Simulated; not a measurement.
# In2Se4Tl2S, a composed functional: a self-consistent calculation at fixed positions

Program: an electronic-structure code (development build), plane waves with its own PAW datasets. The cell is a crystal's, with a point defect. It was generated, and needn't be a real material.

## Input

Lengths are in Å, energies in eV and positions fractional. Keys for the starting density, mixing and convergence are left out.

```yaml
crystal:
  lattice:
    - [-4.185616, 4.105217, 3.532702]
    - [4.182471, -4.15797, 3.591248]
    - [4.24804, 4.220394, -3.594959]
  atoms:
    - { symbol: In, position: [0.74992, 0.255379, 0.506976] }
    - { symbol: In, position: [0.251339, 0.759142, 0.49846] }
    - { symbol: Se, position: [0.671296, 0.166414, 0.847847] }
    - { symbol: Se, position: [0.180051, 0.325934, 0.501372] }
    - { symbol: Se, position: [0.329332, 0.8369, 0.159896] }
    - { symbol: Se, position: [0.826527, 0.674677, 0.492339] }
    - { symbol: Tl, position: [0.244273, 0.241134, 0.996301] }
    - { symbol: Tl, position: [0.749952, 0.75295, 0.004695] }
    - { symbol: S, position: [0.175047, 0.008195, 0.213175] }
kpoints:
  mp_grid: { grid: [2, 2, 2], shift: [0, 0, 0] }
magnetization:
  spin_polarized: false
scf:
  occupations: { method: fermi_dirac, width: 0.0418 }
hamiltonian:
  pseudopotentials: { kind: paw }
  xc:
    exchange: pbe
    correlation: pbe
    exx: { coeff: 0.38, omega: 0.265 }
basis:
  ecutwfc: 420
```

## Result

The hybrid ran on the mesh above. Its free energy and density were then corrected to a 4×4×3 mesh, by adding the change that a PBE run showed between the two meshes.

- Free energy: -56894.6660 eV per cell, -6321.6296 eV per atom (its zero depends on the PAW datasets)
- Valence electrons: 122
- k-points at the start of the run: 8
- Spin: not polarised

Electrons near each atom are the smooth valence density's integral over a sphere (radii in Å: In 1.40, Se 1.40, Tl 1.40, S 1.32). The spheres may overlap, only waves up to 11 Å⁻¹ are summed, and the values aren't ionic charges.

| Atom | Electrons |
|---|---|
| In 1 | 11.30 |
| In 2 | 11.33 |
| Se 3 | 14.92 |
| Se 4 | 14.94 |
| Se 5 | 15.47 |
| Se 6 | 14.92 |
| Tl 7 | 11.26 |
| Tl 8 | 11.37 |
| S 9 | 6.10 |

Long-wave Fourier components of the smooth valence density, as its integral over the cell times exp(-iG·r), in electrons:

| h k l | d, Å | Re | Im |
|---|---|---|---|
| 0 0 1 | 5.968 | -12.0 | -5.19 |
| 1 -1 0 | 5.880 | -9.35 | -5.54 |
| 0 1 -1 | 5.452 | 0.76 | 3.99 |
| 1 0 -1 | 5.443 | 4.70 | 2.08 |
| 0 1 0 | 5.439 | 6.99 | -0.48 |
| 1 0 0 | 5.373 | 1.45 | -4.27 |
| 1 -1 -1 | 4.215 | 12.8 | 2.51 |
| 1 -1 1 | 4.162 | 3.07 | -2.02 |
| 1 1 -1 | 3.562 | 18.3 | -0.22 |
| 1 0 -2 | 3.351 | 33.0 | 3.50 |
| 0 1 -2 | 3.340 | -34.4 | 1.13 |
| 0 1 1 | 3.331 | 36.0 | -3.67 |
| 1 -2 0 | 3.318 | -33.3 | -2.52 |
| 1 -2 1 | 3.308 | 31.0 | -2.17 |

This state isn't known to be the ground state.
